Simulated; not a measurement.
# B2ReSe4, PBE +U with spin-orbit coupling: a self-consistent calculation at fixed positions

Program: an electronic-structure code (development build), plane waves with its own PAW datasets. The cell is a known structure type with other elements put in, then strained and with its atoms displaced. It was generated, and needn't be a real material.

## Input

Lengths are in Å, energies in eV and positions fractional. Keys for the starting density, mixing and convergence are left out.

```yaml
crystal:
  lattice:
    - [0.006776, 5.149266, 0.016208]
    - [5.146107, 0.006776, -0.002524]
    - [2.578816, 2.562772, -4.850927]
  atoms:
    - { symbol: B, position: [0.745487, 0.266109, 0.505273] }
    - { symbol: Re, position: [0.004372, 0.989655, 0.993437], spin: 2, spin_axis: [-0.21994, -0.17918, 0.95892] }
    - { symbol: Se, position: [0.405159, 0.424016, 0.708314] }
    - { symbol: Se, position: [0.570861, 0.105874, 0.296086] }
    - { symbol: Se, position: [0.892527, 0.890529, 0.710793] }
    - { symbol: Se, position: [0.159506, 0.590818, 0.279466] }
    - { symbol: B, position: [0.494185, 0.498498, 0.99075] }
kpoints:
  mp_grid: { grid: [4, 4, 4], shift: [0.5, 0.0, 0.0] }
magnetization:
  noncollinear: true
  spin_orbit: true
scf:
  occupations: { method: fermi_dirac, width: 0.1055 }
hamiltonian:
  pseudopotentials: { kind: paw_fr }
  xc: pbe
  hubbard:
    projectors: all-electron-ortho-atomic
    sites: [{ species: Re, l: d, u_eff: 0.91 }]
basis:
  ecutwfc: 420
```

## Result

- Free energy: -33079.6393 eV per cell, -4725.6628 eV per atom (its zero depends on the PAW datasets)
- Energy extrapolated to zero smearing: -33079.5727 eV per cell
- Valence electrons: 85
- k-points at the start of the run: 64
- Spin: spinor wavefunctions, with every site's spin moment under 0.01 μB

Electrons near each atom are the smooth valence density's integral over a sphere (radii in Å: B 1.15, Re 1.40, Se 1.40). The spheres may overlap, only waves up to 11 Å⁻¹ are summed, and the values aren't ionic charges.

| Atom | Electrons |
|---|---|
| B 1 | 2.71 |
| Re 2 | 13.84 |
| Se 3 | 15.28 |
| Se 4 | 15.11 |
| Se 5 | 15.33 |
| Se 6 | 15.21 |
| B 7 | 2.64 |

Eigenvalues of the Hubbard occupation matrices (spin and orbital together):

- Re 2 5d: 0.40 0.40 0.45 0.45 0.48 0.48 0.86 0.86 0.88 0.88

Long-wave Fourier components of the smooth valence density, as its integral over the cell times exp(-iG·r), in electrons:

| h k l | d, Å | Re | Im |
|---|---|---|---|
| 0 0 1 | 4.858 | -1.42 | 0.61 |
| 1 0 0 | 4.562 | 3.81 | -2.94 |
| 0 1 1 | 4.549 | 6.05 | 3.16 |
| 0 1 0 | 4.546 | 6.83 | -0.01 |
| 1 0 1 | 4.538 | 5.36 | 2.16 |
| 1 1 1 | 3.645 | 9.72 | 3.29 |
| 1 -1 0 | 3.635 | 11.0 | 2.61 |
| 1 1 0 | 2.921 | 13.1 | 40.3 |
| 1 -1 -1 | 2.918 | 8.74 | -41.5 |
| 1 1 2 | 2.910 | 8.54 | -40.4 |
| 1 -1 1 | 2.903 | 10.9 | 39.4 |
| 1 0 -1 | 2.749 | 13.2 | -4.24 |
| 0 1 2 | 2.742 | 10.4 | 0.59 |
| 0 1 -1 | 2.740 | 8.48 | 1.98 |

This state isn't known to be the ground state.
